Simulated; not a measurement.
# Ga4Sc2, a composed functional: a self-consistent calculation at fixed positions

Program: an electronic-structure code (development build), plane waves with its own PAW datasets. The cell is a slab in vacuum. It was generated, and needn't be a real material.

## Input

Lengths are in Å, energies in eV and positions fractional. Keys for the starting density, mixing and convergence are left out.

```yaml
crystal:
  lattice:
    - [5.415955, 0.0, 0.0]
    - [-1.622948, 5.275142, 0.0]
    - [0.0, 0.0, 19.61298355]
  atoms:
    - { symbol: Ga, position: [0.064543, 0.970817, 0.56056123] }
    - { symbol: Ga, position: [0.465222, 0.356967, 0.56661362] }
    - { symbol: Ga, position: [0.273591, 0.730665, 0.51022127] }
    - { symbol: Ga, position: [0.836707, 0.288167, 0.5120467] }
    - { symbol: Sc, position: [0.794542, 0.781186, 0.46280085] }
    - { symbol: Sc, position: [0.352921, 0.13253, 0.43338638] }
kpoints:
  mp_grid: { grid: [4, 4, 1], shift: [0.5, 0.0, 0.0] }
magnetization:
  spin_polarized: false
scf:
  occupations: { method: fermi_dirac }
  lower_state_search: "off"
hamiltonian:
  pseudopotentials: { kind: paw }
  xc:
    exchange: { pbe: { weight: 1.0, kappa: 0.762, mu: 0.2373 } }
    correlation: pbesol
efield:
  axis: 3
  dipole_correction: true
basis:
  ecutwfc: 420
```

## Result

- Free energy: -19468.8377 eV per cell, -3244.8063 eV per atom (its zero depends on the PAW datasets)
- Energy extrapolated to zero smearing: -19468.7164 eV per cell
- Valence electrons: 74
- k-points at the start of the run: 8
- Spin: not polarised

Electrons near each atom are the smooth valence density's integral over a sphere (radii in Å: Ga 1.40, Sc 1.40). The spheres may overlap, only waves up to 11 Å⁻¹ are summed, and the values aren't ionic charges.

| Atom | Electrons |
|---|---|
| Ga 1 | 12.30 |
| Ga 2 | 11.94 |
| Ga 3 | 12.23 |
| Ga 4 | 12.05 |
| Sc 5 | 9.56 |
| Sc 6 | 9.46 |

Long-wave Fourier components of the smooth valence density, as its integral over the cell times exp(-iG·r), in electrons:

| h k l | d, Å | Re | Im |
|---|---|---|---|
| 0 0 1 | 19.613 | -69.7 | 4.96 |
| 0 0 2 | 9.806 | 58.1 | -9.15 |
| 0 0 3 | 6.538 | -42.2 | 11.9 |
| 0 1 0 | 5.275 | 7.74 | -4.28 |
| 1 0 0 | 5.176 | 0.84 | -6.90 |
| 0 1 1 | 5.094 | -4.62 | 1.59 |
| 0 1 -1 | 5.094 | -9.23 | 5.08 |
| 1 0 1 | 5.005 | 0.39 | 7.17 |
| 1 0 -1 | 5.005 | -3.13 | 4.80 |
| 0 0 4 | 4.903 | 25.4 | -12.7 |
| 0 1 2 | 4.646 | 0.38 | 2.25 |
| 0 1 -2 | 4.646 | 9.00 | -3.83 |
| 1 0 2 | 4.578 | -0.57 | -5.71 |
| 1 0 -2 | 4.578 | 6.18 | -1.27 |

This state isn't known to be the ground state.
